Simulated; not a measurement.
# Ba2Zn2P2Te2, r2SCAN: a self-consistent calculation at fixed positions

Program: an electronic-structure code (development build), plane waves with its own PAW datasets. The cell is a known structure type with other elements put in, then strained and with its atoms displaced. It was generated, and needn't be a real material.

## Input

Lengths are in Å, energies in eV and positions fractional. Keys for the starting density, mixing and convergence are left out.

```yaml
crystal:
  lattice:
    - [4.414809, -0.009894, 0.000889]
    - [-0.009894, 4.456097, 0.004749]
    - [0.002022, 0.010807, 10.049991]
  atoms:
    - { symbol: Ba, position: [0.223821, 0.256932, 0.337399] }
    - { symbol: Ba, position: [0.742009, 0.753051, 0.656523] }
    - { symbol: Zn, position: [0.262296, 0.750956, 0.997232] }
    - { symbol: Zn, position: [0.754649, 0.284282, 0.001906] }
    - { symbol: P, position: [0.768522, 0.749847, 0.153381] }
    - { symbol: P, position: [0.274307, 0.246902, 0.852365] }
    - { symbol: Te, position: [0.248074, 0.742355, 0.499911] }
    - { symbol: Te, position: [0.728113, 0.255246, 0.488428] }
kpoints:
  mp_grid: { grid: [4, 4, 2], shift: [0.5, 0.5, 0.0] }
magnetization:
  spin_polarized: false
scf:
  occupations: { method: fermi_dirac, width: 0.0201 }
  lower_state_search: "off"
hamiltonian:
  pseudopotentials: { kind: paw }
  xc: r2scan
basis:
  ecutwfc: 500
```

## Result

- Free energy: -34085.2284 eV per cell, -4260.6536 eV per atom (its zero depends on the PAW datasets)
- Energy extrapolated to zero smearing: -34085.2234 eV per cell
- Valence electrons: 86
- k-points at the start of the run: 16
- Spin: not polarised

Electrons near each atom are the smooth valence density's integral over a sphere (radii in Å: Ba 1.40, Zn 1.40, P 1.39, Te 1.40). The spheres may overlap, only waves up to 11 Å⁻¹ are summed, and the values aren't ionic charges.

| Atom | Electrons |
|---|---|
| Ba 1 | 7.81 |
| Ba 2 | 7.78 |
| Zn 3 | 11.01 |
| Zn 4 | 11.02 |
| P 5 | 4.26 |
| P 6 | 4.29 |
| Te 7 | 14.63 |
| Te 8 | 14.63 |

Long-wave Fourier components of the smooth valence density, as its integral over the cell times exp(-iG·r), in electrons:

| h k l | d, Å | Re | Im |
|---|---|---|---|
| 0 0 1 | 10.050 | -11.4 | -1.34 |
| 0 0 2 | 5.025 | 38.7 | 1.87 |
| 0 1 0 | 4.456 | -3.15 | 0.21 |
| 1 0 0 | 4.415 | -1.45 | -0.02 |
| 0 1 1 | 4.077 | -6.24 | 0.34 |
| 0 1 -1 | 4.070 | 4.31 | -0.45 |
| 1 0 1 | 4.043 | -2.38 | -1.64 |
| 1 0 -1 | 4.041 | 3.57 | 1.41 |
| 0 0 3 | 3.350 | 1.43 | -1.39 |
| 0 1 2 | 3.337 | 10.0 | 0.26 |
| 0 1 -2 | 3.330 | -15.3 | 0.63 |
| 1 0 2 | 3.317 | 8.65 | -0.07 |
| 1 0 -2 | 3.316 | -12.4 | -0.05 |
| 1 -1 0 | 3.143 | -25.4 | -1.87 |

This state isn't known to be the ground state.
